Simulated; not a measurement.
# Ni4H2, PBE: a self-consistent calculation at fixed positions

Program: an electronic-structure code (development build), plane waves with its own PAW datasets. The cell is strained, with displaced atoms. It was generated, and needn't be a real material.

## Input

Lengths are in Å, energies in eV and positions fractional. Keys for the starting density, mixing and convergence are left out.

```yaml
crystal:
  lattice:
    - [3.882788, 2.23047, 0.03513]
    - [-1.330171, 2.292665, -0.014291]
    - [2.646704, -0.034735, 4.467695]
  atoms:
    - { symbol: Ni, position: [0.432572, 0.870109, 0.800174] }
    - { symbol: Ni, position: [0.940239, 0.391808, 0.798012] }
    - { symbol: Ni, position: [0.048954, 0.632232, 0.242169] }
    - { symbol: Ni, position: [0.549853, 0.115061, 0.240709] }
    - { symbol: H, position: [0.499703, 0.498684, 0.017055] }
    - { symbol: H, position: [0.987668, 0.012024, 0.022329] }
kpoints:
  mp_grid: { grid: [5, 7, 4], shift: [0.0, 0.0, 0.0] }
magnetization:
  spin_polarized: false
scf:
  occupations: { method: fermi_dirac }
  lower_state_search: "off"
hamiltonian:
  pseudopotentials: { kind: paw }
  xc: pbe
basis:
  ecutwfc: 420
```

## Result

- Free energy: -23389.9191 eV per cell, -3898.3199 eV per atom (its zero depends on the PAW datasets)
- Energy extrapolated to zero smearing: -23389.7823 eV per cell
- Valence electrons: 74
- k-points at the start of the run: 71
- Spin: not polarised

Electrons near each atom are the smooth valence density's integral over a sphere (radii in Å: Ni 1.38, H 0.66). The spheres may overlap, only waves up to 11 Å⁻¹ are summed, and the values aren't ionic charges.

| Atom | Electrons |
|---|---|
| Ni 1 | 17.81 |
| Ni 2 | 17.83 |
| Ni 3 | 17.81 |
| Ni 4 | 17.82 |
| H 5 | 0.73 |
| H 6 | 0.74 |

Long-wave Fourier components of the smooth valence density, as its integral over the cell times exp(-iG·r), in electrons:

| h k l | d, Å | Re | Im |
|---|---|---|---|
| 0 0 1 | 4.442 | 12.8 | -1.63 |
| 1 0 1 | 4.023 | 0.48 | 0.09 |
| 1 0 0 | 3.974 | 0.31 | -0.54 |
| 0 1 -1 | 2.547 | 0.09 | 2.51 |
| 0 1 0 | 2.533 | -0.21 | 2.15 |
| 1 0 2 | 2.488 | 0.09 | 0.41 |
| 1 0 -1 | 2.453 | -0.75 | -0.37 |
| 1 -1 1 | 2.285 | -24.7 | 1.70 |
| 1 1 0 | 2.277 | -19.2 | -0.54 |
| 2 0 1 | 2.239 | -22.1 | 0.82 |
| 0 0 2 | 2.221 | -40.1 | 10.5 |
| 1 -1 2 | 2.046 | 30.7 | -6.06 |
| 1 1 -1 | 2.027 | -39.4 | -6.30 |
| 1 1 1 | 2.025 | 34.5 | -3.36 |

This state isn't known to be the ground state.
